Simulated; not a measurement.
# Fe2N2, r2SCAN: a self-consistent calculation at fixed positions

Program: an electronic-structure code (development build), plane waves with its own PAW datasets. The cell is strained, with displaced atoms. It was generated, and needn't be a real material.

## Input

Lengths are in Å, energies in eV and positions fractional. Keys for the starting density, mixing and convergence are left out.

```yaml
crystal:
  lattice:
    - [-2.093644, -0.003871, 2.085701]
    - [2.056279, -0.031807, 2.048337]
    - [-0.027936, 4.163356, -0.035678]
  atoms:
    - { symbol: Fe, position: [0.037676, 0.009398, 0.015381] }
    - { symbol: Fe, position: [0.451552, 0.5205, 0.520612] }
    - { symbol: "N", position: [0.027093, 0.535172, 0.255319] }
    - { symbol: "N", position: [0.430363, 0.989645, 0.698746] }
kpoints:
  mp_grid: { grid: [6, 6, 4], shift: [0.0, 0.0, 0.0] }
magnetization:
  spin_polarized: false
scf:
  occupations: { method: fermi_dirac }
  lower_state_search: "off"
hamiltonian:
  pseudopotentials: { kind: paw }
  xc: r2scan
basis:
  ecutwfc: 500
```

## Result

- Free energy: -9739.5630 eV per cell, -2434.8907 eV per atom (its zero depends on the PAW datasets)
- Energy extrapolated to zero smearing: -9739.5224 eV per cell
- Valence electrons: 42
- k-points at the start of the run: 76
- Spin: not polarised

Electrons near each atom are the smooth valence density's integral over a sphere (radii in Å: Fe 1.40, N 1.02). The spheres may overlap, only waves up to 11 Å⁻¹ are summed, and the values aren't ionic charges.

| Atom | Electrons |
|---|---|
| Fe 1 | 17.25 |
| Fe 2 | 18.39 |
| N 3 | 5.36 |
| N 4 | 5.61 |

Long-wave Fourier components of the smooth valence density, as the integral over the cell of the density times exp(-iG·r), in electrons:

| h k l | d, Å | Re | Im |
|---|---|---|---|
| 0 0 1 | 4.163 | -1.36 | 0.20 |
| 1 0 0 | 2.955 | 0.50 | -8.08 |
| 0 1 0 | 2.902 | 0.14 | 1.75 |
| 1 0 -1 | 2.413 | 18.8 | 8.25 |
| 1 0 1 | 2.407 | 20.4 | -6.20 |
| 0 1 -1 | 2.405 | 18.5 | -5.00 |
| 0 1 1 | 2.357 | 18.7 | 1.08 |
| 0 0 2 | 2.081 | 13.1 | -5.17 |
| 1 -1 0 | 2.075 | 12.2 | 1.22 |
| 1 1 0 | 2.067 | 12.9 | -1.26 |
| 1 -1 1 | 1.867 | 1.24 | -4.13 |
| 1 1 -1 | 1.864 | -0.73 | -3.82 |
| 1 -1 -1 | 1.847 | 1.28 | -4.81 |
| 1 1 1 | 1.838 | 1.48 | -2.92 |

This state isn't known to be the ground state. Spin polarisation was switched off, and a magnetic state may lie much lower.
